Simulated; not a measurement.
# Sn4Ce2Sc2, r2SCAN: a self-consistent calculation at fixed positions

Program: an electronic-structure code (development build), plane waves with its own PAW datasets. The cell is a known structure type with other elements put in, then strained and with its atoms displaced. It was generated, and needn't be a real material.

## Input

Lengths are in Å, energies in eV and positions fractional. Keys for the starting density, mixing and convergence are left out.

```yaml
crystal:
  lattice:
    - [4.589836, 0.040909, -0.026569]
    - [2.211774, -8.925827, -0.199733]
    - [0.027041, -0.093369, -4.4553]
  atoms:
    - { symbol: Sn, position: [0.475821, 0.073756, 0.75829] }
    - { symbol: Sn, position: [0.541943, 0.935691, 0.240748] }
    - { symbol: Ce, position: [0.101856, 0.802605, 0.76315] }
    - { symbol: Ce, position: [0.915897, 0.1992, 0.251558] }
    - { symbol: Sn, position: [0.752779, 0.48841, 0.747708] }
    - { symbol: Sn, position: [0.264682, 0.506702, 0.252517] }
    - { symbol: Sc, position: [0.305561, 0.362675, 0.739574] }
    - { symbol: Sc, position: [0.686571, 0.630652, 0.239852] }
kpoints:
  mp_grid: { grid: [4, 2, 4], shift: [0.0, 0.0, 0.0] }
magnetization:
  spin_polarized: false
scf:
  occupations: { method: gaussian, width: 0.254 }
  lower_state_search: standard
hamiltonian:
  pseudopotentials: { kind: paw }
  xc: r2scan
basis:
  ecutwfc: 500
```

## Result

- Free energy: -41614.4026 eV per cell, -5201.8003 eV per atom (its zero depends on the PAW datasets)
- Energy extrapolated to zero smearing: -41614.1457 eV per cell
- Valence electrons: 102
- k-points at the start of the run: 20
- Spin: not polarised

Electrons near each atom are the smooth valence density's integral over a sphere (radii in Å: Sn 1.40, Ce 1.40, Sc 1.40). The spheres may overlap, only waves up to 11 Å⁻¹ are summed, and the values aren't ionic charges.

| Atom | Electrons |
|---|---|
| Sn 1 | 12.72 |
| Sn 2 | 12.68 |
| Ce 3 | 9.29 |
| Ce 4 | 9.32 |
| Sn 5 | 12.78 |
| Sn 6 | 12.79 |
| Sc 7 | 10.14 |
| Sc 8 | 10.09 |

Long-wave Fourier components of the smooth valence density, as its integral over the cell times exp(-iG·r), in electrons:

| h k l | d, Å | Re | Im |
|---|---|---|---|
| 0 1 0 | 8.939 | -9.18 | -1.43 |
| 0 2 0 | 4.470 | 21.2 | -0.11 |
| 1 0 0 | 4.465 | -15.4 | 0.36 |
| 0 0 1 | 4.452 | 1.40 | -0.03 |
| 1 1 0 | 4.425 | -14.5 | 0.63 |
| 0 1 1 | 4.054 | 10.1 | 1.45 |
| 0 1 -1 | 3.920 | -7.24 | 1.27 |
| 1 -1 0 | 3.669 | -4.86 | 0.66 |
| 1 2 0 | 3.604 | -7.41 | 3.01 |
| 0 2 1 | 3.223 | -8.13 | -1.94 |
| 1 1 1 | 3.174 | -5.21 | -1.01 |
| 1 0 1 | 3.155 | 3.48 | 1.33 |
| 1 0 -1 | 3.150 | -4.71 | -0.12 |
| 1 1 -1 | 3.104 | 3.83 | 0.10 |

This state isn't known to be the ground state.
